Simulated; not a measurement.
# Sn4Te4, a composed functional: a self-consistent calculation at fixed positions

Program: an electronic-structure code (development build), plane waves with its own PAW datasets. The cell is strained, with displaced atoms. It was generated, and needn't be a real material.

## Input

Lengths are in Å, energies in eV and positions fractional. Keys for the starting density, mixing and convergence are left out.

```yaml
crystal:
  lattice:
    - [-3.122265, 3.276846, 6.355308]
    - [3.216666, -3.200521, 6.364347]
    - [3.164095, 3.233312, 0.042681]
  atoms:
    - { symbol: Sn, position: [0.03544, 0.979337, 0.954786] }
    - { symbol: Sn, position: [0.979816, 0.48991, 0.540815] }
    - { symbol: Sn, position: [0.545148, 0.988012, 0.507005] }
    - { symbol: Sn, position: [0.482512, 0.530331, 0.98574] }
    - { symbol: Te, position: [0.213494, 0.251297, 0.966525] }
    - { symbol: Te, position: [0.248835, 0.748566, 0.487012] }
    - { symbol: Te, position: [0.75501, 0.290914, 0.437681] }
    - { symbol: Te, position: [0.715541, 0.791439, 0.938264] }
kpoints:
  mp_grid: { grid: [3, 3, 4], shift: [0.0, 0.0, 0.5] }
magnetization:
  spin_polarized: false
scf:
  occupations: { method: fermi_dirac }
  lower_state_search: "off"
hamiltonian:
  pseudopotentials: { kind: paw }
  xc: { exchange: rpbe, correlation: lyp }
basis:
  ecutwfc: 420
```

## Result

- Free energy: -52056.1788 eV per cell, -6507.0223 eV per atom (its zero depends on the PAW datasets)
- Energy extrapolated to zero smearing: -52056.1751 eV per cell
- Valence electrons: 120
- k-points at the start of the run: 18
- Spin: not polarised

Electrons near each atom are the smooth valence density's integral over a sphere (radii in Å: Sn 1.40, Te 1.40). The spheres may overlap, only waves up to 11 Å⁻¹ are summed, and the values aren't ionic charges.

| Atom | Electrons |
|---|---|
| Sn 1 | 12.12 |
| Sn 2 | 12.17 |
| Sn 3 | 12.20 |
| Sn 4 | 12.07 |
| Te 5 | 14.14 |
| Te 6 | 14.18 |
| Te 7 | 14.17 |
| Te 8 | 14.26 |

Long-wave Fourier components of the smooth valence density, as its integral over the cell times exp(-iG·r), in electrons:

| h k l | d, Å | Re | Im |
|---|---|---|---|
| 0 1 0 | 7.388 | -0.10 | 4.03 |
| 1 0 0 | 7.372 | 0.92 | 0.96 |
| 1 1 0 | 6.359 | 0.14 | -8.05 |
| 1 -1 0 | 4.530 | -1.91 | 8.32 |
| 0 0 1 | 4.522 | -0.42 | 8.57 |
| 1 0 1 | 3.905 | 1.13 | -3.43 |
| 0 1 -1 | 3.868 | 10.3 | -1.21 |
| 0 1 1 | 3.846 | -0.58 | 2.76 |
| 1 2 0 | 3.843 | -11.8 | 8.55 |
| 2 1 0 | 3.836 | -0.29 | -12.3 |
| 1 0 -1 | 3.807 | -2.40 | -9.87 |
| 1 1 1 | 3.719 | -5.01 | -11.7 |
| 0 2 0 | 3.694 | -4.57 | 12.4 |
| 2 0 0 | 3.686 | -6.95 | -13.7 |

This state isn't known to be the ground state.
